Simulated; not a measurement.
# Co4Ca2O8, PBE +U: a self-consistent calculation at fixed positions

Program: an electronic-structure code (development build), plane waves with its own PAW datasets. The cell is a known structure type with other elements put in, at an estimated volume. It was generated, and needn't be a real material.

## Input

Lengths are in Å, energies in eV and positions fractional. Keys for the starting density, mixing and convergence are left out.

```yaml
crystal:
  lattice:
    - [0.0, 0.0, 3.01079523]
    - [0.0, -9.57770905, 0.0]
    - [4.66932515, 0.0, 1.50539811]
  atoms:
    - { symbol: Co, position: [0.874, 0.935, 0.252] }
    - { symbol: Co, position: [0.126, 0.065, 0.748] }
    - { symbol: Co, position: [0.874, 0.565, 0.252] }
    - { symbol: Co, position: [0.126, 0.435, 0.748] }
    - { symbol: Ca, position: [0.616, 0.75, 0.768] }
    - { symbol: Ca, position: [0.384, 0.25, 0.232] }
    - { symbol: O, position: [0.5, 0.0, 0.0] }
    - { symbol: O, position: [0.5, 0.5, 0.0] }
    - { symbol: O, position: [0.94, 0.75, 0.12] }
    - { symbol: O, position: [0.06, 0.25, 0.88] }
    - { symbol: O, position: [0.764, 0.1, 0.472] }
    - { symbol: O, position: [0.236, 0.9, 0.528] }
    - { symbol: O, position: [0.764, 0.4, 0.472] }
    - { symbol: O, position: [0.236, 0.6, 0.528] }
kpoints:
  mp_grid: { grid: [6, 2, 4], shift: [0.5, 0.5, 0.5] }
magnetization:
  spin_polarized: true
scf:
  occupations: { method: fermi_dirac }
hamiltonian:
  pseudopotentials: { kind: paw }
  xc: pbe
  hubbard:
    projectors: all-electron-ortho-atomic
    sites: [{ species: Co, l: d, u_eff: 5.13 }]
basis:
  ecutwfc: 420
```

## Result

- Free energy: -28668.4228 eV per cell, -2047.7445 eV per atom (its zero depends on the PAW datasets)
- Energy extrapolated to zero smearing: -28668.3680 eV per cell
- Valence electrons: 136
- k-points at the start of the run: 24 (the crystal's symmetry wasn't imposed)
- Spin: collinear
- Total spin moment of the cell: about 8.0 μB

Electrons near each atom are the smooth valence density's integral over a sphere (radii in Å: Co 1.39, Ca 1.40, O 0.95). The spheres may overlap, only waves up to 11 Å⁻¹ are summed, and the values aren't ionic charges. The spin moments are the program's own, from other spheres that don't overlap.

| Atom | Electrons | Spin moment, μB |
|---|---|---|
| Co 1 | 17.41 | 2.01 |
| Co 2 | 17.41 | 2.01 |
| Co 3 | 17.41 | 2.01 |
| Co 4 | 17.41 | 2.01 |
| Ca 5 | 8.84 | 0.01 |
| Ca 6 | 8.84 | 0.01 |
| O 7 | 5.71 | -0.10 |
| O 8 | 5.71 | -0.10 |
| O 9 | 5.75 | -0.08 |
| O 10 | 5.75 | -0.08 |
| O 11 | 5.72 | -0.12 |
| O 12 | 5.72 | -0.12 |
| O 13 | 5.72 | -0.12 |
| O 14 | 5.72 | -0.12 |

Long-wave Fourier components of the smooth valence density, as its integral over the cell times exp(-iG·r), in electrons:

| h k l | d, Å | Re | Im |
|---|---|---|---|
| 0 2 0 | 4.789 | 31.5 | 0.00 |
| 0 0 1 | 4.669 | -1.61 | 0.00 |
| 0 1 1 | 4.197 | 13.4 | 0.00 |
| 0 1 -1 | 4.197 | -13.4 | 0.00 |
| 0 2 1 | 3.343 | -5.20 | 0.00 |
| 0 2 -1 | 3.343 | -5.20 | 0.00 |
| 1 0 1 | 2.865 | 26.7 | 0.00 |
| 1 0 0 | 2.865 | 26.7 | 0.00 |
| 1 1 1 | 2.745 | 13.5 | 0.00 |
| 1 -1 1 | 2.745 | -13.5 | 0.00 |
| 1 1 0 | 2.745 | -13.5 | 0.00 |
| 1 -1 0 | 2.745 | 13.5 | 0.00 |
| 0 3 1 | 2.635 | 45.3 | 0.00 |
| 0 3 -1 | 2.635 | -45.3 | 0.00 |

This state isn't known to be the ground state.
